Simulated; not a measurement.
# I3Ag3Ca3, PBE: a self-consistent calculation at fixed positions

Program: an electronic-structure code (development build), plane waves with its own PAW datasets. The cell is a known structure type with other elements put in, then strained and with its atoms displaced. It was generated, and needn't be a real material.

## Input

Lengths are in Å, energies in eV and positions fractional. Keys for the starting density, mixing and convergence are left out.

```yaml
crystal:
  lattice:
    - [7.620958, -0.009137, -0.019086]
    - [-3.818392, 6.622054, 0.007335]
    - [-0.011308, -0.001511, 4.498583]
  atoms:
    - { symbol: I, position: [0.338013, 0.695188, 0.02776] }
    - { symbol: I, position: [0.63466, 0.278535, 0.884763] }
    - { symbol: Ag, position: [0.213859, 0.969265, 0.016894] }
    - { symbol: Ag, position: [0.750881, 0.746952, 0.992474] }
    - { symbol: Ag, position: [0.02087, 0.285206, 0.007694] }
    - { symbol: Ca, position: [0.566231, 0.019104, 0.483838] }
    - { symbol: Ca, position: [0.412166, 0.410762, 0.476929] }
    - { symbol: Ca, position: [0.030587, 0.611698, 0.581664] }
    - { symbol: I, position: [0.006518, 0.994477, 0.473925] }
kpoints:
  mp_grid: { grid: [3, 3, 4], shift: [0.5, 0.0, 0.5] }
magnetization:
  spin_polarized: false
scf:
  occupations: { method: fermi_dirac }
  lower_state_search: "off"
hamiltonian:
  pseudopotentials: { kind: paw }
  xc: pbe
basis:
  ecutwfc: 420
```

## Result

- Free energy: -50760.6303 eV per cell, -5640.0700 eV per atom (its zero depends on the PAW datasets)
- Energy extrapolated to zero smearing: -50760.5292 eV per cell
- Valence electrons: 138
- k-points at the start of the run: 18
- Spin: not polarised

Electrons near each atom are the smooth valence density's integral over a sphere (radii in Å: I 1.40, Ag 1.40, Ca 1.40). The spheres may overlap, only waves up to 11 Å⁻¹ are summed, and the values aren't ionic charges.

| Atom | Electrons |
|---|---|
| I 1 | 15.22 |
| I 2 | 15.27 |
| Ag 3 | 18.20 |
| Ag 4 | 18.06 |
| Ag 5 | 18.07 |
| Ca 6 | 8.67 |
| Ca 7 | 8.45 |
| Ca 8 | 8.54 |
| I 9 | 15.15 |

Long-wave Fourier components of the smooth valence density, as its integral over the cell times exp(-iG·r), in electrons:

| h k l | d, Å | Re | Im |
|---|---|---|---|
| 0 1 0 | 6.617 | 14.9 | 3.54 |
| 1 -1 0 | 6.611 | 5.63 | -3.43 |
| 1 0 0 | 6.597 | 11.7 | -6.56 |
| 0 0 1 | 4.498 | 35.8 | 4.51 |
| 1 -2 0 | 3.822 | 7.05 | -25.7 |
| 1 1 0 | 3.814 | 13.2 | -9.03 |
| 2 -1 0 | 3.810 | 15.7 | 16.4 |
| 1 -1 -1 | 3.726 | -14.6 | 11.6 |
| 1 0 -1 | 3.725 | 9.41 | 0.16 |
| 0 1 -1 | 3.721 | -9.30 | 11.8 |
| 0 1 1 | 3.719 | 2.76 | -0.77 |
| 1 -1 1 | 3.712 | 2.60 | -4.30 |
| 1 0 1 | 3.709 | -9.80 | -4.86 |
| 0 2 0 | 3.309 | -11.6 | 6.00 |

This state isn't known to be the ground state.
